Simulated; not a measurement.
# C5Sc, a composed functional: a self-consistent calculation at fixed positions

Program: an electronic-structure code (development build), plane waves with its own PAW datasets. The cell is a known structure type with other elements put in, at an estimated volume. It was generated, and needn't be a real material.

## Input

Lengths are in Å, energies in eV and positions fractional. Keys for the starting density, mixing and convergence are left out.

```yaml
crystal:
  lattice:
    - [4.211126, 0.0, 0.0]
    - [-2.105563, 3.646944, 0.0]
    - [0.0, 0.0, 3.455302]
  atoms:
    - { symbol: C, position: [0.5, 0.0, 0.5] }
    - { symbol: C, position: [0.5, 0.5, 0.5] }
    - { symbol: C, position: [0.0, 0.5, 0.5] }
    - { symbol: Sc, position: [0.0, 0.0, 0.0] }
    - { symbol: C, position: [0.3333, 0.6667, 0.0] }
    - { symbol: C, position: [0.6666, 0.3333, 0.0] }
kpoints:
  mp_grid: { grid: [3, 3, 3], shift: [0, 0, 0] }
magnetization:
  spin_polarized: false
scf:
  occupations: { method: fermi_dirac }
hamiltonian:
  pseudopotentials: { kind: paw }
  xc:
    exchange: pbe
    correlation: pbe
    exx: { coeff: 0.462, omega: 0.257 }
basis:
  ecutwfc: 420
```

## Result

The hybrid ran on the mesh above. Its free energy and density were then corrected to a 5×5×5 mesh, by adding the change that a PBE run showed between the two meshes.

- Free energy: -3370.6594 eV per cell, -561.7766 eV per atom (its zero depends on the PAW datasets)
- Valence electrons: 31
- k-points at the start of the run: 8
- Spin: not polarised

Electrons near each atom are the smooth valence density's integral over a sphere (radii in Å: C 1.06, Sc 1.40). The spheres may overlap, only waves up to 11 Å⁻¹ are summed, and the values aren't ionic charges.

| Atom | Electrons |
|---|---|
| C 1 | 3.41 |
| C 2 | 3.41 |
| C 3 | 3.41 |
| Sc 4 | 9.60 |
| C 5 | 3.47 |
| C 6 | 3.47 |

Long-wave Fourier components of the smooth valence density, as its integral over the cell times exp(-iG·r), in electrons:

| h k l | d, Å | Re | Im |
|---|---|---|---|
| 0 1 0 | 3.647 | 1.88 | 0.00 |
| 1 0 0 | 3.647 | 1.88 | 0.00 |
| 1 -1 0 | 3.647 | 1.88 | 0.00 |
| 0 0 1 | 3.455 | 4.59 | 0.00 |
| 0 1 1 | 2.508 | 5.19 | 0.00 |
| 0 1 -1 | 2.508 | 5.19 | 0.00 |
| 1 0 1 | 2.508 | 5.19 | 0.00 |
| 1 0 -1 | 2.508 | 5.19 | 0.00 |
| 1 -1 1 | 2.508 | 5.19 | 0.00 |
| 1 -1 -1 | 2.508 | 5.19 | 0.00 |
| 1 1 0 | 2.106 | 5.30 | 0.00 |
| 1 -2 0 | 2.106 | 5.30 | 0.00 |
| 2 -1 0 | 2.106 | 5.30 | 0.00 |
| 0 2 0 | 1.823 | 5.09 | 0.00 |

This state isn't known to be the ground state.
